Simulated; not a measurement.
# Pd3S8P2, RPBE: a self-consistent calculation at fixed positions

Program: an electronic-structure code (development build), plane waves with its own PAW datasets. The cell matches entry 1527147 of the Crystallography Open Database, at 1.033 times its volume per atom.

## Input

Lengths are in Å, energies in eV and positions fractional. Keys for the starting density, mixing and convergence are left out.

```yaml
crystal:
  lattice:
    - [6.91117, 0.0, 0.0]
    - [-3.455585, 5.985249, 0.0]
    - [0.0, 0.0, 7.318602]
  atoms:
    - { symbol: Pd, position: [0.5, 0.0, 0.0] }
    - { symbol: Pd, position: [0.0, 0.5, 0.0] }
    - { symbol: Pd, position: [0.5, 0.5, 0.0] }
    - { symbol: S, position: [0.174, 0.826, 0.177] }
    - { symbol: S, position: [0.174, 0.348, 0.177] }
    - { symbol: S, position: [0.652, 0.826, 0.177] }
    - { symbol: S, position: [0.826, 0.174, 0.823] }
    - { symbol: S, position: [0.348, 0.174, 0.823] }
    - { symbol: S, position: [0.826, 0.652, 0.823] }
    - { symbol: P, position: [0.3333, 0.6667, 0.3] }
    - { symbol: P, position: [0.6667, 0.3333, 0.7] }
    - { symbol: S, position: [0.3333, 0.6667, 0.58] }
    - { symbol: S, position: [0.6667, 0.3333, 0.42] }
kpoints:
  mp_grid: { grid: [3, 3, 3], shift: [0.0, 0.0, 0.0] }
magnetization:
  spin_polarized: false
scf:
  occupations: { method: methfessel_paxton, width: 0.0221 }
  lower_state_search: "off"
hamiltonian:
  pseudopotentials: { kind: paw }
  xc: rpbe
basis:
  ecutwfc: 420
```

## Result

- Free energy: -29707.3812 eV per cell, -2285.1832 eV per atom (its zero depends on the PAW datasets)
- Energy extrapolated to zero smearing: -29707.3812 eV per cell
- Valence electrons: 112
- k-points at the start of the run: 10
- Spin: not polarised

Electrons near each atom are the smooth valence density's integral over a sphere (radii in Å: Pd 1.40, S 1.32, P 1.39). The spheres may overlap, only waves up to 11 Å⁻¹ are summed, and the values aren't ionic charges.

| Atom | Electrons |
|---|---|
| Pd 1 | 17.52 |
| Pd 2 | 17.52 |
| Pd 3 | 17.52 |
| S 4 | 5.51 |
| S 5 | 5.51 |
| S 6 | 5.51 |
| S 7 | 5.51 |
| S 8 | 5.51 |
| S 9 | 5.51 |
| P 10 | 5.38 |
| P 11 | 5.38 |
| S 12 | 5.33 |
| S 13 | 5.33 |

Long-wave Fourier components of the smooth valence density, as its integral over the cell times exp(-iG·r), in electrons:

| h k l | d, Å | Re | Im |
|---|---|---|---|
| 0 0 1 | 7.319 | 51.5 | 0.00 |
| 0 1 0 | 5.985 | -21.4 | 0.00 |
| 1 0 0 | 5.985 | -21.4 | 0.00 |
| 1 -1 0 | 5.985 | -21.4 | 0.00 |
| 1 0 1 | 4.633 | -17.6 | 0.00 |
| 1 0 -1 | 4.633 | -0.24 | 0.00 |
| 0 1 1 | 4.633 | -0.24 | 0.00 |
| 0 1 -1 | 4.633 | -17.6 | 0.00 |
| 1 -1 1 | 4.633 | -0.23 | 0.00 |
| 1 -1 -1 | 4.633 | -17.6 | 0.00 |
| 0 0 2 | 3.659 | 27.7 | 0.00 |
| 1 1 0 | 3.456 | -8.40 | 0.00 |
| 2 -1 0 | 3.456 | -8.40 | 0.00 |
| 1 -2 0 | 3.456 | -8.40 | 0.00 |

This state isn't known to be the ground state.
